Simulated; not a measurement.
# S3CdAl2, PBE: a self-consistent calculation at fixed positions

Program: an electronic-structure code (development build), plane waves with its own PAW datasets. The cell is a crystal's, with a point defect. It was generated, and needn't be a real material.

## Input

Lengths are in Å, energies in eV and positions fractional. Keys for the starting density, mixing and convergence are left out.

```yaml
crystal:
  lattice:
    - [0.095983, 5.385832, 0.022192]
    - [5.586666, 0.095983, -0.043577]
    - [2.881737, 2.720327, -5.166443]
  atoms:
    - { symbol: S, position: [0.619461, 0.086525, 0.256993] }
    - { symbol: S, position: [0.896958, 0.845026, 0.75513] }
    - { symbol: S, position: [0.12549, 0.617895, 0.258621] }
    - { symbol: Cd, position: [0.501212, 0.507084, 0.989415] }
    - { symbol: Al, position: [0.74832, 0.268635, 0.519573] }
    - { symbol: Al, position: [0.98849, 0.984331, 0.026241] }
kpoints:
  mp_grid: { grid: [4, 4, 4], shift: [0.5, 0.0, 0.5] }
magnetization:
  spin_polarized: false
scf:
  occupations: { method: fermi_dirac }
hamiltonian:
  pseudopotentials: { kind: paw }
  xc: pbe
total_charge: -1
basis:
  ecutwfc: 420
```

## Result

- Free energy: -12031.8584 eV per cell, -2005.3097 eV per atom (its zero depends on the PAW datasets)
- Energy extrapolated to zero smearing: -12031.8126 eV per cell
- Valence electrons: 45
- k-points at the start of the run: 32
- Spin: not polarised

Electrons near each atom are the smooth valence density's integral over a sphere (radii in Å: S 1.32, Cd 1.40, Al 1.40). The spheres may overlap, only waves up to 11 Å⁻¹ are summed, and the values aren't ionic charges.

| Atom | Electrons |
|---|---|
| S 1 | 5.46 |
| S 2 | 5.46 |
| S 3 | 5.58 |
| Cd 4 | 19.00 |
| Al 5 | 2.00 |
| Al 6 | 2.33 |

Long-wave Fourier components of the smooth valence density, as its integral over the cell times exp(-iG·r), in electrons:

| h k l | d, Å | Re | Im |
|---|---|---|---|
| 0 0 1 | 5.155 | 16.8 | -3.34 |
| 0 1 1 | 4.943 | -17.8 | 2.98 |
| 0 1 0 | 4.878 | -12.5 | 3.71 |
| 1 0 0 | 4.789 | -12.0 | 4.20 |
| 1 0 1 | 4.755 | -18.0 | 1.12 |
| 1 1 1 | 3.945 | 19.2 | 1.21 |
| 1 -1 0 | 3.809 | 11.6 | 0.09 |
| 1 1 2 | 3.140 | 15.2 | -7.86 |
| 1 1 0 | 3.126 | 13.8 | 7.83 |
| 1 -1 -1 | 3.089 | 13.3 | -8.52 |
| 1 -1 1 | 3.039 | 16.4 | 9.38 |
| 0 1 2 | 2.948 | -15.0 | -3.95 |
| 1 0 -1 | 2.908 | -11.1 | -1.11 |
| 0 1 -1 | 2.906 | -11.0 | 0.80 |

This state isn't known to be the ground state.
